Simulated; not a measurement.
# Ga4O6, PBE: a self-consistent calculation at fixed positions

Program: an electronic-structure code (development build), plane waves with its own PAW datasets. The cell matches entry 1010583 of the Crystallography Open Database, at 0.987 times its volume per atom.

## Input

Lengths are in Å, energies in eV and positions fractional. Keys for the starting density, mixing and convergence are left out.

```yaml
crystal:
  lattice:
    - [2.300264, -1.575023, -4.068606]
    - [0.0, 2.787804, -4.068606]
    - [2.987287, 1.575023, 4.068606]
  atoms:
    - { symbol: Ga, position: [0.1, 0.1, 0.3] }
    - { symbol: Ga, position: [0.4, 0.4, 0.2] }
    - { symbol: Ga, position: [0.9, 0.9, 0.7] }
    - { symbol: Ga, position: [0.6, 0.6, 0.8] }
    - { symbol: O, position: [0.7, 0.8, 0.75] }
    - { symbol: O, position: [0.25, 0.7, 0.75] }
    - { symbol: O, position: [0.8, 0.25, 0.75] }
    - { symbol: O, position: [0.3, 0.2, 0.25] }
    - { symbol: O, position: [0.75, 0.3, 0.25] }
    - { symbol: O, position: [0.2, 0.75, 0.25] }
kpoints:
  mp_grid: { grid: [5, 5, 4], shift: [0.5, 0.5, 0.0] }
magnetization:
  spin_polarized: false
scf:
  occupations: { method: fermi_dirac }
  lower_state_search: "off"
hamiltonian:
  pseudopotentials: { kind: paw }
  xc: pbe
basis:
  ecutwfc: 420
```

## Result

- Free energy: -18504.0477 eV per cell, -1850.4048 eV per atom (its zero depends on the PAW datasets)
- Energy extrapolated to zero smearing: -18504.0477 eV per cell
- Valence electrons: 88
- k-points at the start of the run: 33
- Spin: not polarised

Electrons near each atom are the smooth valence density's integral over a sphere (radii in Å: Ga 1.40, O 0.95). The spheres may overlap, only waves up to 11 Å⁻¹ are summed, and the values aren't ionic charges.

| Atom | Electrons |
|---|---|
| Ga 1 | 17.67 |
| Ga 2 | 17.67 |
| Ga 3 | 17.67 |
| Ga 4 | 17.67 |
| O 5 | 6.46 |
| O 6 | 6.46 |
| O 7 | 6.46 |
| O 8 | 6.46 |
| O 9 | 6.46 |
| O 10 | 6.46 |

Long-wave Fourier components of the smooth valence density, as its integral over the cell times exp(-iG·r), in electrons:

| h k l | d, Å | Re | Im |
|---|---|---|---|
| 1 1 0 | 3.599 | 21.3 | 0.00 |
| 0 1 -1 | 3.599 | 21.3 | 0.00 |
| 1 0 -1 | 3.599 | 21.3 | 0.00 |
| 1 0 1 | 2.632 | -34.7 | 0.00 |
| 1 1 -2 | 2.632 | -34.7 | 0.00 |
| 0 1 1 | 2.632 | -34.7 | 0.00 |
| 2 1 -1 | 2.466 | 23.2 | 0.00 |
| 1 2 -1 | 2.466 | 23.2 | 0.00 |
| 1 -1 0 | 2.466 | 23.2 | 0.00 |
| 0 0 2 | 2.228 | -46.3 | 0.00 |
| 2 1 0 | 2.158 | 8.41 | 0.00 |
| 1 2 0 | 2.158 | -8.41 | 0.00 |
| 1 2 -2 | 2.158 | 8.41 | 0.00 |
| 1 -1 1 | 2.158 | -8.41 | 0.00 |

This state isn't known to be the ground state.
